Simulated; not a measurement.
# As2Sb2O8In2Co3Se2, r2SCAN: a self-consistent calculation at fixed positions

Program: an electronic-structure code (development build), plane waves with its own PAW datasets. The cell is a stack of two films. It was generated, and needn't be a real material.

## Input

Lengths are in Å, energies in eV and positions fractional. Keys for the starting density, mixing and convergence are left out.

```yaml
crystal:
  lattice:
    - [5.106399, 0.044811, -0.018835]
    - [-0.207144, -5.556325, -0.029912]
    - [-0.040923, 0.064291, 10.990199]
  atoms:
    - { symbol: As, position: [0.287418, 0.003944, 0.497752] }
    - { symbol: As, position: [0.86011, 0.776447, 0.236049] }
    - { symbol: Sb, position: [0.766764, 0.56735, 0.502247] }
    - { symbol: Sb, position: [0.366607, 0.195622, 0.223856] }
    - { symbol: O, position: [0.403161, 0.703538, 0.493887] }
    - { symbol: O, position: [0.761228, 0.061161, 0.229933] }
    - { symbol: O, position: [0.954073, 0.930181, 0.501022] }
    - { symbol: O, position: [0.182779, 0.817379, 0.23029] }
    - { symbol: O, position: [0.395727, 0.158649, 0.401088] }
    - { symbol: O, position: [0.792605, 0.595071, 0.122838] }
    - { symbol: O, position: [0.763208, 0.593386, 0.322968] }
    - { symbol: O, position: [0.399854, 0.163839, 0.055548] }
    - { symbol: In, position: [0.975805, 0.633158, 0.856751] }
    - { symbol: Co, position: [0.489158, 0.654348, 0.871808] }
    - { symbol: Co, position: [0.691543, 0.881939, 0.679637] }
    - { symbol: Co, position: [0.689749, 0.374196, 0.67235] }
    - { symbol: Se, position: [0.015092, 0.157623, 0.696877] }
    - { symbol: Se, position: [0.389949, 0.651491, 0.649753] }
    - { symbol: In, position: [0.439951, 0.135513, 0.856582] }
kpoints:
  mp_grid: { grid: [4, 3, 2], shift: [0.5, 0.0, 0.5] }
magnetization:
  spin_polarized: false
scf:
  occupations: { method: fermi_dirac, width: 0.0103 }
  lower_state_search: "off"
hamiltonian:
  pseudopotentials: { kind: paw }
  xc: r2scan
basis:
  ecutwfc: 500
```

## Result

- Free energy: -64830.3928 eV per cell, -3412.1259 eV per atom (its zero depends on the PAW datasets)
- Energy extrapolated to zero smearing: -64830.3910 eV per cell
- Valence electrons: 217
- k-points at the start of the run: 12
- Spin: not polarised

Electrons near each atom are the smooth valence density's integral over a sphere (radii in Å: As 1.40, Sb 1.40, O 0.95, In 1.40, Co 1.39, Se 1.40). The spheres may overlap, only waves up to 11 Å⁻¹ are summed, and the values aren't ionic charges.

| Atom | Electrons |
|---|---|
| As 1 | 16.73 |
| As 2 | 18.27 |
| Sb 3 | 13.54 |
| Sb 4 | 13.33 |
| O 5 | 5.99 |
| O 6 | 5.80 |
| O 7 | 5.79 |
| O 8 | 5.82 |
| O 9 | 6.21 |
| O 10 | 5.80 |
| O 11 | 6.19 |
| O 12 | 5.68 |
| In 13 | 11.42 |
| Co 14 | 16.47 |
| Co 15 | 17.45 |
| Co 16 | 17.43 |
| Se 17 | 15.44 |
| Se 18 | 16.43 |
| In 19 | 11.40 |

Long-wave Fourier components of the smooth valence density, as its integral over the cell times exp(-iG·r), in electrons:

| h k l | d, Å | Re | Im |
|---|---|---|---|
| 0 0 1 | 10.989 | -34.9 | 32.9 |
| 0 1 0 | 5.554 | 6.54 | 24.8 |
| 0 0 2 | 5.495 | -35.5 | -19.1 |
| 1 0 0 | 5.101 | -27.5 | 18.5 |
| 0 1 -1 | 4.980 | -5.91 | 8.04 |
| 0 1 1 | 4.934 | -9.86 | -19.2 |
| 1 0 -1 | 4.641 | 5.37 | 9.04 |
| 1 0 1 | 4.613 | -10.4 | -22.2 |
| 0 1 -2 | 3.929 | 3.14 | 10.4 |
| 0 1 2 | 3.884 | -13.4 | -1.77 |
| 1 -1 0 | 3.846 | 24.3 | -31.8 |
| 1 0 -2 | 3.753 | -25.8 | -15.4 |
| 1 0 2 | 3.724 | 8.96 | -27.4 |
| 1 1 0 | 3.674 | -14.2 | -20.5 |

This state isn't known to be the ground state.
